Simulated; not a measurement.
# ReBr6K2, r2SCAN: a self-consistent calculation at fixed positions

Program: an electronic-structure code (development build), plane waves with its own PAW datasets. The cell is a slab in vacuum. It was generated, and needn't be a real material.

## Input

Lengths are in Å, energies in eV and positions fractional. Keys for the starting density, mixing and convergence are left out.

```yaml
crystal:
  lattice:
    - [7.389152, 0.0, 0.0]
    - [3.686695, 6.394856, 0.0]
    - [0.0, 0.0, 21.60372643]
  atoms:
    - { symbol: Re, position: [0.0528, 0.012149, 0.39345064] }
    - { symbol: Br, position: [0.362187, 0.846347, 0.45667639] }
    - { symbol: Br, position: [0.51996, 0.51688, 0.60458411] }
    - { symbol: Br, position: [0.060403, 0.518961, 0.60233129] }
    - { symbol: Br, position: [0.890037, 0.878477, 0.4621692] }
    - { symbol: Br, position: [0.890177, 0.364861, 0.45419779] }
    - { symbol: Br, position: [0.565048, 0.04974, 0.59540966] }
    - { symbol: K, position: [0.407238, 0.332859, 0.46684624] }
    - { symbol: K, position: [0.033874, 0.027744, 0.60654936] }
kpoints:
  mp_grid: { grid: [3, 3, 1], shift: [0.0, 0.0, 0.0] }
magnetization:
  spin_polarized: false
scf:
  occupations: { method: gaussian, width: 0.0124 }
  lower_state_search: "off"
hamiltonian:
  pseudopotentials: { kind: paw }
  xc: r2scan
efield:
  axis: 3
  dipole_correction: true
  amplitude: -0.189
basis:
  ecutwfc: 500
```

## Result

- Free energy: -30724.6893 eV per cell, -3413.8544 eV per atom (its zero depends on the PAW datasets)
- Energy extrapolated to zero smearing: -30724.6868 eV per cell
- Valence electrons: 75
- k-points at the start of the run: 5
- Spin: not polarised

Electrons near each atom are the smooth valence density's integral over a sphere (radii in Å: Re 1.40, Br 1.40, K 1.40). The spheres may overlap, only waves up to 11 Å⁻¹ are summed, and the values aren't ionic charges.

| Atom | Electrons |
|---|---|
| Re 1 | 13.40 |
| Br 2 | 6.11 |
| Br 3 | 5.90 |
| Br 4 | 5.91 |
| Br 5 | 6.11 |
| Br 6 | 6.02 |
| Br 7 | 5.93 |
| K 8 | 7.79 |
| K 9 | 7.77 |

Long-wave Fourier components of the smooth valence density, as the integral over the cell of the density times exp(-iG·r), in electrons:

| h k l | d, Å | Re | Im |
|---|---|---|---|
| 0 0 1 | 21.604 | -63.8 | 1.52 |
| 0 0 2 | 10.802 | 35.8 | -0.12 |
| 0 0 3 | 7.201 | -4.24 | -5.09 |
| 1 0 0 | 6.402 | 12.6 | -5.92 |
| 0 1 0 | 6.395 | 13.9 | -4.77 |
| 1 1 0 | 6.395 | 16.2 | -0.76 |
| 1 0 1 | 6.138 | -11.5 | -1.51 |
| 1 0 -1 | 6.138 | -7.21 | 11.1 |
| 0 1 1 | 6.132 | -10.7 | -2.98 |
| 0 1 -1 | 6.132 | -11.0 | 11.5 |
| 1 1 1 | 6.132 | -17.4 | -5.59 |
| 1 1 -1 | 6.132 | -7.97 | 5.37 |
| 1 0 2 | 5.507 | 4.66 | 7.42 |
| 1 0 -2 | 5.507 | -2.03 | -11.6 |

This state isn't known to be the ground state.
